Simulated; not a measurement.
# O6CrTm2Nd, PBE +U: a self-consistent calculation at fixed positions

Program: an electronic-structure code (development build), plane waves with its own PAW datasets. The cell is a known structure type with other elements put in, at an estimated volume. It was generated, and needn't be a real material.

## Input

Lengths are in Å, energies in eV and positions fractional. Keys for the starting density, mixing and convergence are left out.

```yaml
crystal:
  lattice:
    - [0.0, 3.98556106, 3.98556106]
    - [3.98556106, 0.0, 3.98556106]
    - [3.98556106, 3.98556106, 0.0]
  atoms:
    - { symbol: O, position: [0.718, 0.282, 0.282] }
    - { symbol: O, position: [0.282, 0.718, 0.282] }
    - { symbol: O, position: [0.282, 0.718, 0.718] }
    - { symbol: O, position: [0.718, 0.282, 0.718] }
    - { symbol: O, position: [0.282, 0.282, 0.718] }
    - { symbol: O, position: [0.718, 0.718, 0.282] }
    - { symbol: Cr, position: [0.5, 0.5, 0.5], spin: 2.1 }
    - { symbol: Tm, position: [0.25, 0.25, 0.25], spin: 1.4 }
    - { symbol: Tm, position: [0.75, 0.75, 0.75], spin: 1.4 }
    - { symbol: Nd, position: [0.0, 0.0, 0.0], spin: 2.1 }
  symmetry: { detect: false, time_reversal: true }
kpoints:
  mp_grid: { grid: [4, 4, 4], shift: [0.0, 0.0, 0.0] }
magnetization:
  spin_polarized: true
scf:
  occupations: { method: fermi_dirac }
hamiltonian:
  pseudopotentials: { kind: paw }
  xc: pbe
  hubbard:
    projectors: atomic
    sites:
      - { species: Cr, l: d, u: 7.05, j: 0.82 }
      - { species: Nd, l: f, u: 7.0, j: 0.74 }
      - { species: Tm, l: f, u: 5.93, j: 0.52 }
basis:
  ecutwfc: 420
```

## Result

- Free energy: -39936.7552 eV per cell, -3993.6755 eV per atom (its zero depends on the PAW datasets)
- Energy extrapolated to zero smearing: -39936.6629 eV per cell
- Valence electrons: 110
- k-points at the start of the run: 36
- Spin: collinear
- Total spin moment of the cell: about 7.4 μB

Electrons near each atom are the smooth valence density's integral over a sphere (radii in Å: O 0.95, Cr 1.40, Tm 1.40, Nd 1.40). The spheres may overlap, only waves up to 11 Å⁻¹ are summed, and the values aren't ionic charges. The spin moments are the program's own, from other spheres that don't overlap.

| Atom | Electrons | Spin moment, μB |
|---|---|---|
| O 1 | 5.78 | -0.04 |
| O 2 | 5.78 | -0.04 |
| O 3 | 5.78 | -0.04 |
| O 4 | 5.78 | -0.04 |
| O 5 | 5.78 | -0.04 |
| O 6 | 5.78 | -0.04 |
| Cr 7 | 17.23 | 1.34 |
| Tm 8 | 20.59 | 1.36 |
| Tm 9 | 20.59 | 1.36 |
| Nd 10 | 11.90 | 2.84 |

Long-wave Fourier components of the smooth valence density, as its integral over the cell times exp(-iG·r), in electrons:

| h k l | d, Å | Re | Im |
|---|---|---|---|
| 0 0 1 | 4.602 | -8.07 | 0.00 |
| 0 1 0 | 4.602 | -8.07 | 0.00 |
| 1 0 0 | 4.602 | -8.07 | 0.00 |
| 1 1 1 | 4.602 | -8.07 | 0.00 |
| 0 1 1 | 3.986 | -5.22 | 0.00 |
| 1 0 1 | 3.986 | -5.23 | 0.00 |
| 1 1 0 | 3.986 | -5.23 | 0.00 |
| 0 1 -1 | 2.818 | 37.9 | 0.00 |
| 1 0 -1 | 2.818 | 38.0 | 0.00 |
| 1 1 2 | 2.818 | 37.9 | 0.00 |
| 1 2 1 | 2.818 | 37.9 | 0.00 |
| 1 -1 0 | 2.818 | 38.0 | 0.00 |
| 2 1 1 | 2.818 | 38.0 | 0.00 |
| 0 1 2 | 2.403 | -1.85 | -0.01 |

A later search on this cell and these settings reached a state 2.2 meV per atom lower, so the state above isn't the ground state. An open f shell has many self-consistent states, and a run often ends in a higher one.
